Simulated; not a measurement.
# W4Hf2, PBE: a self-consistent calculation at fixed positions

Program: an electronic-structure code (development build), plane waves with its own PAW datasets. The cell is a known structure type with other elements put in, at an estimated volume. It was generated, and needn't be a real material.

## Input

Lengths are in Å, energies in eV and positions fractional. Keys for the starting density, mixing and convergence are left out.

```yaml
crystal:
  lattice:
    - [3.753902, 0.0, 0.0]
    - [1.876951, -7.447488, 0.0]
    - [0.0, 0.0, -3.72221]
  atoms:
    - { symbol: W, position: [0.441, 0.118, 0.75] }
    - { symbol: W, position: [0.559, 0.882, 0.25] }
    - { symbol: Hf, position: [0.106, 0.788, 0.75] }
    - { symbol: Hf, position: [0.894, 0.212, 0.25] }
    - { symbol: W, position: [0.75, 0.5, 0.75] }
    - { symbol: W, position: [0.25, 0.5, 0.25] }
kpoints:
  mp_grid: { grid: [5, 3, 5], shift: [0.0, 0.5, 0.0] }
magnetization:
  spin_polarized: false
scf:
  occupations: { method: fermi_dirac }
  lower_state_search: "off"
hamiltonian:
  pseudopotentials: { kind: paw }
  xc: pbe
basis:
  ecutwfc: 420
```

## Result

- Free energy: -72977.7882 eV per cell, -12162.9647 eV per atom (its zero depends on the PAW datasets)
- Energy extrapolated to zero smearing: -72977.7012 eV per cell
- Valence electrons: 108
- k-points at the start of the run: 24
- Spin: not polarised

Electrons near each atom are the smooth valence density's integral over a sphere (radii in Å: W 1.40, Hf 1.40). The spheres may overlap, only waves up to 11 Å⁻¹ are summed, and the values aren't ionic charges.

| Atom | Electrons |
|---|---|
| W 1 | 12.75 |
| W 2 | 12.75 |
| Hf 3 | 24.44 |
| Hf 4 | 24.44 |
| W 5 | 12.71 |
| W 6 | 12.71 |

Long-wave Fourier components of the smooth valence density, as its integral over the cell times exp(-iG·r), in electrons:

| h k l | d, Å | Re | Im |
|---|---|---|---|
| 0 1 0 | 7.447 | 4.86 | 0.00 |
| 0 2 0 | 3.724 | -15.2 | 0.00 |
| 1 0 0 | 3.640 | 14.1 | 0.00 |
| 1 1 0 | 3.640 | 14.1 | 0.00 |
| 0 1 1 | 3.329 | -25.1 | 0.00 |
| 0 1 -1 | 3.329 | 25.1 | 0.00 |
| 1 2 0 | 2.994 | -21.1 | 0.00 |
| 1 -1 0 | 2.994 | -21.1 | 0.00 |
| 0 2 1 | 2.632 | -2.16 | 0.00 |
| 0 2 -1 | 2.632 | 2.16 | 0.00 |
| 1 0 1 | 2.603 | 11.6 | 0.00 |
| 1 0 -1 | 2.603 | -11.6 | 0.00 |
| 1 1 1 | 2.603 | -11.6 | 0.00 |
| 1 1 -1 | 2.603 | 11.6 | 0.00 |

This state isn't known to be the ground state.
